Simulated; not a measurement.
# Rh4Sb12, PBE: a self-consistent calculation at fixed positions

Program: an electronic-structure code (development build), plane waves with its own PAW datasets. The cell is a known structure type with other elements put in, then strained and with its atoms displaced. It was generated, and needn't be a real material.

## Input

Lengths are in Å, energies in eV and positions fractional. Keys for the starting density, mixing and convergence are left out.

```yaml
crystal:
  lattice:
    - [-4.794902, 4.672765, 4.710365]
    - [4.80322, -4.639602, 4.685518]
    - [4.760383, 4.605083, -4.677201]
  atoms:
    - { symbol: Rh, position: [0.486156, 0.485052, 0.491788] }
    - { symbol: Rh, position: [0.99747, 0.014134, 0.501819] }
    - { symbol: Rh, position: [0.489871, 0.002992, 0.00703] }
    - { symbol: Rh, position: [0.012453, 0.50453, 0.012699] }
    - { symbol: Sb, position: [0.497493, 0.15226, 0.343244] }
    - { symbol: Sb, position: [0.822795, 0.152892, 0.651965] }
    - { symbol: Sb, position: [0.511208, 0.855041, 0.663679] }
    - { symbol: Sb, position: [0.181075, 0.847423, 0.352471] }
    - { symbol: Sb, position: [0.351946, 0.502875, 0.159594] }
    - { symbol: Sb, position: [0.666166, 0.815365, 0.167095] }
    - { symbol: Sb, position: [0.648581, 0.498812, 0.832367] }
    - { symbol: Sb, position: [0.345639, 0.197396, 0.861527] }
    - { symbol: Sb, position: [0.153781, 0.340149, 0.499924] }
    - { symbol: Sb, position: [0.162555, 0.66445, 0.816185] }
    - { symbol: Sb, position: [0.838989, 0.660421, 0.503953] }
    - { symbol: Sb, position: [0.855994, 0.3442, 0.184544] }
kpoints:
  mp_grid: { grid: [3, 3, 3], shift: [0.5, 0.0, 0.5] }
magnetization:
  spin_polarized: false
scf:
  occupations: { method: fermi_dirac }
  lower_state_search: "off"
hamiltonian:
  pseudopotentials: { kind: paw }
  xc: pbe
basis:
  ecutwfc: 420
```

## Result

- Free energy: -103430.7736 eV per cell, -6464.4233 eV per atom (its zero depends on the PAW datasets)
- Energy extrapolated to zero smearing: -103430.7531 eV per cell
- Valence electrons: 248
- k-points at the start of the run: 14
- Spin: not polarised

Electrons near each atom are the smooth valence density's integral over a sphere (radii in Å: Rh 1.40, Sb 1.40). The spheres may overlap, only waves up to 11 Å⁻¹ are summed, and the values aren't ionic charges.

| Atom | Electrons |
|---|---|
| Rh 1 | 16.45 |
| Rh 2 | 16.54 |
| Rh 3 | 16.41 |
| Rh 4 | 16.36 |
| Sb 5 | 13.12 |
| Sb 6 | 13.13 |
| Sb 7 | 13.05 |
| Sb 8 | 13.08 |
| Sb 9 | 13.16 |
| Sb 10 | 13.12 |
| Sb 11 | 13.09 |
| Sb 12 | 13.12 |
| Sb 13 | 13.17 |
| Sb 14 | 13.10 |
| Sb 15 | 13.06 |
| Sb 16 | 13.10 |

Long-wave Fourier components of the smooth valence density, as its integral over the cell times exp(-iG·r), in electrons:

| h k l | d, Å | Re | Im |
|---|---|---|---|
| 0 1 0 | 6.708 | -14.2 | -2.88 |
| 1 0 -1 | 6.696 | -16.6 | -2.95 |
| 1 -1 0 | 6.684 | -12.1 | 2.38 |
| 0 0 1 | 6.635 | -16.7 | -2.74 |
| 1 0 0 | 6.625 | -15.2 | -2.73 |
| 0 1 -1 | 6.578 | -16.1 | 0.58 |
| 1 -1 -1 | 4.782 | -46.1 | -3.11 |
| 1 1 -1 | 4.698 | -45.1 | -2.63 |
| 1 -1 1 | 4.639 | -45.8 | -1.35 |
| 2 -1 -1 | 3.885 | -13.6 | -1.53 |
| 1 -2 0 | 3.880 | -16.4 | 2.72 |
| 0 1 1 | 3.870 | -14.5 | 2.17 |
| 1 0 -2 | 3.856 | -14.4 | -1.67 |
| 2 0 -1 | 3.850 | -14.2 | 2.89 |

This state isn't known to be the ground state.
